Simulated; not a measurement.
# Ca2Au6O8, PBE: a self-consistent calculation at fixed positions

Program: an electronic-structure code (development build), plane waves with its own PAW datasets. The cell is a known structure type with other elements put in, then strained and with its atoms displaced. It was generated, and needn't be a real material.

## Input

Lengths are in Å, energies in eV and positions fractional. Keys for the starting density, mixing and convergence are left out.

```yaml
crystal:
  lattice:
    - [5.833391, 0.089866, 0.027854]
    - [0.089866, 5.870741, 0.050144]
    - [0.027854, 0.050144, 6.004401]
  atoms:
    - { symbol: Ca, position: [0.970858, 0.989999, 0.012335] }
    - { symbol: Ca, position: [0.442073, 0.572076, 0.533285] }
    - { symbol: Au, position: [0.226526, 0.999473, 0.517844] }
    - { symbol: Au, position: [0.536181, 0.732561, 0.978349] }
    - { symbol: Au, position: [0.702816, 0.934718, 0.486699] }
    - { symbol: Au, position: [0.504179, 0.229527, 0.007876] }
    - { symbol: Au, position: [0.998707, 0.528359, 0.753954] }
    - { symbol: Au, position: [0.032762, 0.487123, 0.302723] }
    - { symbol: O, position: [0.241867, 0.319051, 0.254352] }
    - { symbol: O, position: [0.231596, 0.736863, 0.718065] }
    - { symbol: O, position: [0.794546, 0.735273, 0.251773] }
    - { symbol: O, position: [0.726338, 0.236259, 0.73482] }
    - { symbol: O, position: [0.753159, 0.783508, 0.732177] }
    - { symbol: O, position: [0.726411, 0.309898, 0.26863] }
    - { symbol: O, position: [0.262746, 0.261517, 0.768424] }
    - { symbol: O, position: [0.207509, 0.726575, 0.222052] }
kpoints:
  mp_grid: { grid: [3, 3, 3], shift: [0.0, 0.5, 0.0] }
magnetization:
  spin_polarized: false
scf:
  occupations: { method: fermi_dirac }
  lower_state_search: "off"
hamiltonian:
  pseudopotentials: { kind: paw }
  xc: pbe
basis:
  ecutwfc: 420
```

## Result

- Free energy: -87048.0941 eV per cell, -5440.5059 eV per atom (its zero depends on the PAW datasets)
- Energy extrapolated to zero smearing: -87048.0090 eV per cell
- Valence electrons: 182
- k-points at the start of the run: 14
- Spin: not polarised

Electrons near each atom are the smooth valence density's integral over a sphere (radii in Å: Ca 1.40, Au 1.40, O 0.95). The spheres may overlap, only waves up to 11 Å⁻¹ are summed, and the values aren't ionic charges.

| Atom | Electrons |
|---|---|
| Ca 1 | 8.52 |
| Ca 2 | 9.09 |
| Au 3 | 18.04 |
| Au 4 | 18.00 |
| Au 5 | 18.67 |
| Au 6 | 18.05 |
| Au 7 | 18.28 |
| Au 8 | 19.63 |
| O 9 | 6.15 |
| O 10 | 5.90 |
| O 11 | 5.77 |
| O 12 | 5.52 |
| O 13 | 5.98 |
| O 14 | 5.56 |
| O 15 | 5.62 |
| O 16 | 5.73 |

Long-wave Fourier components of the smooth valence density, as its integral over the cell times exp(-iG·r), in electrons:

| h k l | d, Å | Re | Im |
|---|---|---|---|
| 0 0 1 | 6.004 | -6.38 | 3.83 |
| 0 1 0 | 5.868 | -4.82 | 13.0 |
| 1 0 0 | 5.831 | -0.22 | -1.15 |
| 0 1 1 | 4.232 | -15.3 | -4.54 |
| 1 0 1 | 4.202 | -17.1 | 2.81 |
| 1 1 0 | 4.201 | -25.1 | 9.90 |
| 1 0 -1 | 4.164 | -17.1 | 11.0 |
| 0 1 -1 | 4.162 | -4.34 | -11.7 |
| 1 -1 0 | 4.074 | -10.3 | 4.49 |
| 1 1 1 | 3.472 | 10.2 | 5.78 |
| 1 1 -1 | 3.413 | 2.36 | 3.69 |
| 1 -1 -1 | 3.380 | 3.38 | -5.63 |
| 1 -1 1 | 3.363 | 7.60 | -5.29 |
| 0 0 2 | 3.002 | 1.67 | 3.17 |

This state isn't known to be the ground state.
